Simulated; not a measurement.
# Ag4O4Ni2, r2SCAN: a self-consistent calculation at fixed positions

Program: an electronic-structure code (development build), plane waves with its own PAW datasets. The cell is a slab in vacuum. It was generated, and needn't be a real material.

## Input

Lengths are in Å, energies in eV and positions fractional. Keys for the starting density, mixing and convergence are left out.

```yaml
crystal:
  lattice:
    - [2.919163, 0.0, 0.0]
    - [0.003738, -8.208661, 0.0]
    - [0.0, 0.0, 16.914897]
  atoms:
    - { symbol: Ag, position: [0.113224, 0.613378, 0.075919] }
    - { symbol: Ag, position: [0.59456, 0.541696, 0.21888] }
    - { symbol: Ag, position: [0.525139, 0.340142, 0.103934] }
    - { symbol: Ag, position: [0.110286, 0.249203, 0.241382] }
    - { symbol: O, position: [0.111434, 0.090666, 0.113386] }
    - { symbol: O, position: [0.516964, 0.030421, 0.264561] }
    - { symbol: O, position: [0.589031, 0.82195, 0.055978] }
    - { symbol: O, position: [0.13229, 0.775098, 0.213265] }
    - { symbol: Ni, position: [0.060149, 0.019145, 0.015645] }
    - { symbol: Ni, position: [0.608993, 0.896658, 0.157661] }
kpoints:
  mp_grid: { grid: [6, 3, 1], shift: [0.0, 0.0, 0.0] }
magnetization:
  spin_polarized: false
scf:
  occupations: { method: fermi_dirac, width: 0.0822 }
  lower_state_search: "off"
hamiltonian:
  pseudopotentials: { kind: paw }
  xc: r2scan
basis:
  ecutwfc: 500
```

## Result

- Free energy: -44367.9908 eV per cell, -4436.7991 eV per atom (its zero depends on the PAW datasets)
- Energy extrapolated to zero smearing: -44367.8935 eV per cell
- Valence electrons: 136
- k-points at the start of the run: 10
- Spin: not polarised

Electrons near each atom are the smooth valence density's integral over a sphere (radii in Å: Ag 1.40, O 0.95, Ni 1.38). The spheres may overlap, only waves up to 11 Å⁻¹ are summed, and the values aren't ionic charges.

| Atom | Electrons |
|---|---|
| Ag 1 | 18.09 |
| Ag 2 | 18.06 |
| Ag 3 | 18.11 |
| Ag 4 | 18.00 |
| O 5 | 5.59 |
| O 6 | 5.37 |
| O 7 | 5.61 |
| O 8 | 5.50 |
| Ni 9 | 17.55 |
| Ni 10 | 17.86 |

Long-wave Fourier components of the smooth valence density, as the integral over the cell of the density times exp(-iG·r), in electrons:

| h k l | d, Å | Re | Im |
|---|---|---|---|
| 0 0 1 | 16.915 | 74.4 | -91.4 |
| 0 0 2 | 8.457 | -14.9 | -70.8 |
| 0 1 0 | 8.209 | 4.54 | -1.56 |
| 0 1 1 | 7.385 | 2.91 | 10.6 |
| 0 1 -1 | 7.385 | 11.3 | 0.99 |
| 0 1 2 | 5.890 | 19.0 | 13.6 |
| 0 1 -2 | 5.890 | 5.65 | 4.33 |
| 0 0 3 | 5.638 | -18.6 | -9.14 |
| 0 1 3 | 4.648 | 22.3 | -3.76 |
| 0 1 -3 | 4.648 | 2.64 | -4.20 |
| 0 0 4 | 4.229 | 15.1 | -7.23 |
| 0 2 0 | 4.104 | 11.6 | 1.25 |
| 0 2 1 | 3.989 | 16.4 | 1.04 |
| 0 2 -1 | 3.989 | 8.57 | 1.51 |

This state isn't known to be the ground state. Spin polarisation was switched off, and a magnetic state may lie much lower.
